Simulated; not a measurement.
# Zn2Te4Ru2Si, a composed functional: a self-consistent calculation at fixed positions

Program: an electronic-structure code (development build), plane waves with its own PAW datasets. The cell is a crystal's, with a point defect. It was generated, and needn't be a real material.

## Input

Lengths are in Å, energies in eV and positions fractional. Keys for the starting density, mixing and convergence are left out.

```yaml
crystal:
  lattice:
    - [0.016795, 5.938071, 0.073323]
    - [6.203692, 0.016795, 0.020117]
    - [3.090257, 2.904587, -5.924692]
  atoms:
    - { symbol: Zn, position: [0.018057, 0.980193, 0.030004] }
    - { symbol: Zn, position: [0.694898, 0.262774, 0.510544] }
    - { symbol: Te, position: [0.398445, 0.358274, 0.762963] }
    - { symbol: Te, position: [0.599776, 0.093537, 0.26975] }
    - { symbol: Te, position: [0.919775, 0.862953, 0.74781] }
    - { symbol: Te, position: [0.138015, 0.618594, 0.253286] }
    - { symbol: Ru, position: [0.512004, 0.511028, 0.985264] }
    - { symbol: Ru, position: [0.247252, 0.775585, 0.468217] }
    - { symbol: Si, position: [0.28644, 0.839555, 0.797373] }
kpoints:
  mp_grid: { grid: [4, 3, 3], shift: [0.5, 0.5, 0.0] }
magnetization:
  spin_polarized: false
scf:
  occupations: { method: gaussian, width: 0.0743 }
  lower_state_search: "off"
hamiltonian:
  pseudopotentials: { kind: paw }
  xc: { exchange: rpbe, correlation: vwn5 }
basis:
  ecutwfc: 420
```

## Result

- Free energy: -47431.2926 eV per cell, -5270.1436 eV per atom (its zero depends on the PAW datasets)
- Energy extrapolated to zero smearing: -47431.2838 eV per cell
- Valence electrons: 124
- k-points at the start of the run: 18
- Spin: not polarised

Electrons near each atom are the smooth valence density's integral over a sphere (radii in Å: Zn 1.40, Te 1.40, Ru 1.40, Si 1.40). The spheres may overlap, only waves up to 11 Å⁻¹ are summed, and the values aren't ionic charges.

| Atom | Electrons |
|---|---|
| Zn 1 | 11.56 |
| Zn 2 | 11.43 |
| Te 3 | 14.35 |
| Te 4 | 14.36 |
| Te 5 | 14.43 |
| Te 6 | 14.40 |
| Ru 7 | 15.22 |
| Ru 8 | 15.50 |
| Si 9 | 3.59 |

Long-wave Fourier components of the smooth valence density, as its integral over the cell times exp(-iG·r), in electrons:

| h k l | d, Å | Re | Im |
|---|---|---|---|
| 0 0 1 | 5.970 | -0.15 | 0.02 |
| 0 1 0 | 5.519 | 1.26 | 8.94 |
| 0 1 1 | 5.490 | -2.89 | -3.32 |
| 1 0 0 | 5.369 | -8.24 | -10.3 |
| 1 0 1 | 5.265 | -2.03 | 0.01 |
| 1 1 1 | 4.301 | 1.96 | 1.75 |
| 1 -1 0 | 4.277 | -2.29 | -14.6 |
| 1 1 0 | 3.527 | 40.3 | 39.9 |
| 1 -1 -1 | 3.499 | 32.3 | -37.7 |
| 1 -1 1 | 3.456 | 47.9 | 43.5 |
| 1 1 2 | 3.453 | 35.0 | -38.9 |
| 0 1 -1 | 3.360 | -7.30 | 3.54 |
| 1 0 -1 | 3.344 | 3.30 | 1.16 |
| 0 1 2 | 3.340 | -6.10 | -3.11 |

This state isn't known to be the ground state.
